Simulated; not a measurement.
# ReMgSr2O6, PBE: a self-consistent calculation at fixed positions

Program: an electronic-structure code (development build), plane waves with its own PAW datasets. The cell is a known structure type with other elements put in, at an estimated volume. It was generated, and needn't be a real material.

## Input

Lengths are in Å, energies in eV and positions fractional. Keys for the starting density, mixing and convergence are left out.

```yaml
crystal:
  lattice:
    - [0.0, 4.04760743, 4.04760743]
    - [4.04760743, 0.0, 4.04760743]
    - [4.04760743, 4.04760743, 0.0]
  atoms:
    - { symbol: Re, position: [0.0, 0.0, 0.0], spin: 1.0 }
    - { symbol: Mg, position: [0.5, 0.5, 0.5] }
    - { symbol: Sr, position: [0.25, 0.25, 0.25] }
    - { symbol: Sr, position: [0.75, 0.75, 0.75] }
    - { symbol: O, position: [0.759412509, 0.240587491, 0.240587491] }
    - { symbol: O, position: [0.240587491, 0.759412509, 0.759412509] }
    - { symbol: O, position: [0.240587491, 0.759412509, 0.240587491] }
    - { symbol: O, position: [0.759412509, 0.240587491, 0.759412509] }
    - { symbol: O, position: [0.240587491, 0.240587491, 0.759412509] }
    - { symbol: O, position: [0.759412509, 0.759412509, 0.240587491] }
kpoints:
  mp_grid: { grid: [4, 4, 4], shift: [0.0, 0.0, 0.0] }
magnetization:
  spin_polarized: true
scf:
  occupations: { method: gaussian, width: 0.0424 }
hamiltonian:
  pseudopotentials: { kind: paw }
  xc: pbe
basis:
  ecutwfc: 420
```

## Result

- Free energy: -23294.6433 eV per cell, -2329.4643 eV per atom (its zero depends on the PAW datasets)
- Energy extrapolated to zero smearing: -23294.6421 eV per cell
- Valence electrons: 81
- k-points at the start of the run: 8
- Spin: collinear
- Total spin moment of the cell: about 1.0 μB

Electrons near each atom are the smooth valence density's integral over a sphere (radii in Å: Re 1.40, Mg 1.40, Sr 1.40, O 0.95). The spheres may overlap, only waves up to 11 Å⁻¹ are summed, and the values aren't ionic charges. The spin moments are the program's own, from other spheres that don't overlap.

| Atom | Electrons | Spin moment, μB |
|---|---|---|
| Re 1 | 14.45 | 0.45 |
| Mg 2 | 9.55 | 0.00 |
| Sr 3 | 7.98 | 0.01 |
| Sr 4 | 7.98 | 0.01 |
| O 5 | 5.71 | 0.02 |
| O 6 | 5.71 | 0.02 |
| O 7 | 5.71 | 0.02 |
| O 8 | 5.71 | 0.02 |
| O 9 | 5.71 | 0.02 |
| O 10 | 5.71 | 0.02 |

Long-wave Fourier components of the smooth valence density, as its integral over the cell times exp(-iG·r), in electrons:

| h k l | d, Å | Re | Im |
|---|---|---|---|
| 0 0 1 | 4.674 | 4.72 | 0.00 |
| 0 1 0 | 4.674 | 4.72 | 0.00 |
| 1 0 0 | 4.674 | 4.72 | 0.00 |
| 1 1 1 | 4.674 | 4.72 | 0.00 |
| 0 1 1 | 4.048 | 16.3 | 0.00 |
| 1 0 1 | 4.048 | 16.3 | 0.00 |
| 1 1 0 | 4.048 | 16.3 | 0.00 |
| 0 1 -1 | 2.862 | 14.6 | 0.00 |
| 1 0 -1 | 2.862 | 14.6 | 0.00 |
| 1 1 2 | 2.862 | 14.6 | 0.00 |
| 1 2 1 | 2.862 | 14.6 | 0.00 |
| 1 -1 0 | 2.862 | 14.6 | 0.00 |
| 2 1 1 | 2.862 | 14.6 | 0.00 |
| 0 1 2 | 2.441 | -0.65 | 0.00 |

This state isn't known to be the ground state.
